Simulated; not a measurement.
# Zr2Pd, PBE with spin-orbit coupling: a self-consistent calculation at fixed positions

Program: an electronic-structure code (development build), plane waves with its own PAW datasets. The cell matches entry 1522408 of the Crystallography Open Database, at 0.988 times its volume per atom.

## Input

Lengths are in Å, energies in eV and positions fractional. Keys for the starting density, mixing and convergence are left out.

```yaml
crystal:
  lattice:
    - [0.0, 3.294728, 0.0]
    - [3.294728, 0.0, 0.0]
    - [1.647364, 1.647364, -5.423066]
  atoms:
    - { symbol: Zr, position: [0.3446, 0.3446, 0.3108] }
    - { symbol: Zr, position: [0.6554, 0.6554, 0.6892] }
    - { symbol: Pd, position: [0.0, 0.0, 0.0] }
kpoints:
  mp_grid: { grid: [6, 6, 4], shift: [0.5, 0.5, 0.0] }
magnetization:
  noncollinear: true
  spin_orbit: true
scf:
  occupations: { method: cold, width: 0.0475 }
hamiltonian:
  pseudopotentials: { kind: paw_fr }
  xc: pbe
basis:
  ecutwfc: 420
```

## Result

- Free energy: -15345.7472 eV per cell, -5115.2491 eV per atom (its zero depends on the PAW datasets)
- Energy extrapolated to zero smearing: -15345.7473 eV per cell
- Valence electrons: 42
- k-points at the start of the run: 45
- Spin: spinor wavefunctions, with every site's spin moment under 0.01 μB

Electrons near each atom are the smooth valence density's integral over a sphere (radii in Å: Zr 1.40, Pd 1.40). The spheres may overlap, only waves up to 11 Å⁻¹ are summed, and the values aren't ionic charges.

| Atom | Electrons |
|---|---|
| Zr 1 | 10.08 |
| Zr 2 | 10.08 |
| Pd 3 | 17.43 |

Long-wave Fourier components of the smooth valence density, as its integral over the cell times exp(-iG·r), in electrons:

| h k l | d, Å | Re | Im |
|---|---|---|---|
| 0 0 1 | 5.423 | 8.53 | 0.00 |
| 0 1 0 | 3.152 | 5.13 | 0.00 |
| 0 1 1 | 3.152 | 5.13 | 0.00 |
| 1 0 0 | 3.152 | 5.13 | 0.00 |
| 1 0 1 | 3.152 | 5.13 | 0.00 |
| 0 0 2 | 2.712 | 3.22 | 0.00 |
| 0 1 2 | 2.435 | 18.2 | 0.00 |
| 0 1 -1 | 2.435 | 18.2 | 0.00 |
| 1 0 2 | 2.435 | 18.2 | 0.00 |
| 1 0 -1 | 2.435 | 18.2 | 0.00 |
| 1 1 1 | 2.330 | 17.3 | 0.00 |
| 1 -1 0 | 2.330 | 17.3 | 0.00 |
| 1 1 0 | 2.141 | 5.47 | 0.00 |
| 1 1 2 | 2.141 | 5.47 | 0.00 |

This state isn't known to be the ground state.
